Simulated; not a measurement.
# Co4N2, r2SCAN: a self-consistent calculation at fixed positions

Program: an electronic-structure code (development build), plane waves with its own PAW datasets. The cell is strained, with displaced atoms. It was generated, and needn't be a real material.

## Input

Lengths are in Å, energies in eV and positions fractional. Keys for the starting density, mixing and convergence are left out.

```yaml
crystal:
  lattice:
    - [2.908939, -0.001058, 0.044914]
    - [-0.001708, 4.700365, 0.014378]
    - [0.068379, 0.013562, 4.393508]
  atoms:
    - { symbol: Co, position: [0.042664, 0.30756, 0.269561], spin: 3.0 }
    - { symbol: Co, position: [0.544497, 0.225236, 0.715774], spin: 3.0 }
    - { symbol: Co, position: [0.979257, 0.698187, 0.694876], spin: 3.0 }
    - { symbol: Co, position: [0.454772, 0.824831, 0.229097], spin: 3.0 }
    - { symbol: "N", position: [0.033643, 0.012902, 0.985589] }
    - { symbol: "N", position: [0.50668, 0.473979, 0.478157] }
kpoints:
  mp_grid: { grid: [6, 4, 4], shift: [0.5, 0.0, 0.5] }
magnetization:
  spin_polarized: true
scf:
  occupations: { method: cold, width: 0.0565 }
hamiltonian:
  pseudopotentials: { kind: paw }
  xc: r2scan
basis:
  ecutwfc: 500
```

## Result

- Free energy: -21293.2706 eV per cell, -3548.8784 eV per atom (its zero depends on the PAW datasets)
- Energy extrapolated to zero smearing: -21293.2703 eV per cell
- Valence electrons: 78
- k-points at the start of the run: 48
- Spin: collinear
- Total spin moment of the cell: about 2.0 μB

Electrons near each atom are the smooth valence density's integral over a sphere (radii in Å: Co 1.39, N 1.02). The spheres may overlap, only waves up to 11 Å⁻¹ are summed, and the values aren't ionic charges. The spin moments are the program's own, from other spheres that don't overlap.

| Atom | Electrons | Spin moment, μB |
|---|---|---|
| Co 1 | 17.51 | -1.47 |
| Co 2 | 17.86 | 0.01 |
| Co 3 | 16.93 | 1.74 |
| Co 4 | 17.05 | 1.66 |
| N 5 | 5.01 | 0.07 |
| N 6 | 5.45 | 0.02 |

Long-wave Fourier components of the smooth valence density, as the integral over the cell of the density times exp(-iG·r), in electrons:

| h k l | d, Å | Re | Im |
|---|---|---|---|
| 0 1 0 | 4.700 | -0.89 | -2.33 |
| 0 0 1 | 4.392 | -7.93 | -1.12 |
| 0 1 1 | 3.219 | 9.48 | -0.56 |
| 0 1 -1 | 3.199 | 8.68 | 4.35 |
| 1 0 0 | 2.908 | 0.37 | -2.30 |
| 1 -1 0 | 2.474 | -10.1 | -2.80 |
| 1 1 0 | 2.472 | -6.73 | 0.62 |
| 1 0 1 | 2.460 | -9.16 | -1.44 |
| 1 0 -1 | 2.391 | 11.4 | -2.30 |
| 0 2 0 | 2.350 | -28.4 | 6.51 |
| 0 0 2 | 2.196 | -32.6 | -10.0 |
| 1 1 1 | 2.182 | -35.2 | -1.83 |
| 1 -1 1 | 2.177 | 36.9 | 7.06 |
| 1 -1 -1 | 2.134 | -34.7 | 3.52 |

This state isn't known to be the ground state.
